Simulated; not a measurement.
# Sr2O6NH3, PBE: a self-consistent calculation at fixed positions

Program: an electronic-structure code (development build), plane waves with its own PAW datasets. The cell is strained, with displaced atoms. It was generated, and needn't be a real material.

## Input

Lengths are in Å, energies in eV and positions fractional. Keys for the starting density, mixing and convergence are left out.

```yaml
crystal:
  lattice:
    - [3.35212, 5.77271, 0.001249]
    - [-3.315175, 5.751379, 0.011167]
    - [-0.005345, 0.003863, 3.586918]
  atoms:
    - { symbol: Sr, position: [0.687342, 0.658465, 0.020466] }
    - { symbol: Sr, position: [0.326574, 0.331504, 0.954295] }
    - { symbol: O, position: [0.98131, 0.192746, 0.047544] }
    - { symbol: O, position: [0.202716, 0.79747, 0.002657] }
    - { symbol: O, position: [0.81603, 0.001431, 0.985761] }
    - { symbol: "N", position: [0.00532, 0.00355, 0.000141] }
    - { symbol: O, position: [0.449082, 0.008696, 0.50418] }
    - { symbol: O, position: [0.01524, 0.533971, 0.492184] }
    - { symbol: O, position: [0.542106, 0.454989, 0.499541] }
    - { symbol: H, position: [0.304335, 0.003757, 0.503191] }
    - { symbol: H, position: [0.994735, 0.697988, 0.468987] }
    - { symbol: H, position: [0.685389, 0.319363, 0.526705] }
kpoints:
  mp_grid: { grid: [3, 3, 5], shift: [0.0, 0.0, 0.5] }
magnetization:
  spin_polarized: false
scf:
  occupations: { method: fermi_dirac }
  lower_state_search: "off"
hamiltonian:
  pseudopotentials: { kind: paw }
  xc: pbe
basis:
  ecutwfc: 420
```

## Result

- Free energy: -10927.9390 eV per cell, -910.6616 eV per atom (its zero depends on the PAW datasets)
- Energy extrapolated to zero smearing: -10927.9390 eV per cell
- Valence electrons: 64
- k-points at the start of the run: 23
- Spin: not polarised

Electrons near each atom are the smooth valence density's integral over a sphere (radii in Å: Sr 1.40, O 0.95, N 1.02, H 0.66). The spheres may overlap, only waves up to 11 Å⁻¹ are summed, and the values aren't ionic charges.

| Atom | Electrons |
|---|---|
| Sr 1 | 8.03 |
| Sr 2 | 8.08 |
| O 3 | 6.11 |
| O 4 | 5.78 |
| O 5 | 5.95 |
| N 6 | 6.62 |
| O 7 | 5.81 |
| O 8 | 5.79 |
| O 9 | 5.85 |
| H 10 | 1.03 |
| H 11 | 0.92 |
| H 12 | 1.16 |

Long-wave Fourier components of the smooth valence density, as its integral over the cell times exp(-iG·r), in electrons:

| h k l | d, Å | Re | Im |
|---|---|---|---|
| 1 0 0 | 5.787 | 1.86 | -0.31 |
| 1 1 0 | 5.762 | 0.96 | 0.38 |
| 0 1 0 | 5.755 | 0.13 | -0.94 |
| 0 0 1 | 3.587 | 11.8 | -0.34 |
| 2 1 0 | 3.338 | 8.28 | 1.57 |
| 1 -1 0 | 3.334 | 6.65 | -1.05 |
| 1 2 0 | 3.319 | 7.65 | -1.07 |
| 1 0 -1 | 3.051 | 9.18 | 3.23 |
| 0 1 1 | 3.049 | 10.4 | 0.64 |
| 1 1 1 | 3.048 | 7.16 | -0.89 |
| 1 0 1 | 3.047 | 12.0 | -0.82 |
| 1 1 -1 | 3.042 | 13.1 | 0.50 |
| 0 1 -1 | 3.039 | 8.98 | 0.75 |
| 2 0 0 | 2.893 | 6.28 | 1.64 |

This state isn't known to be the ground state.
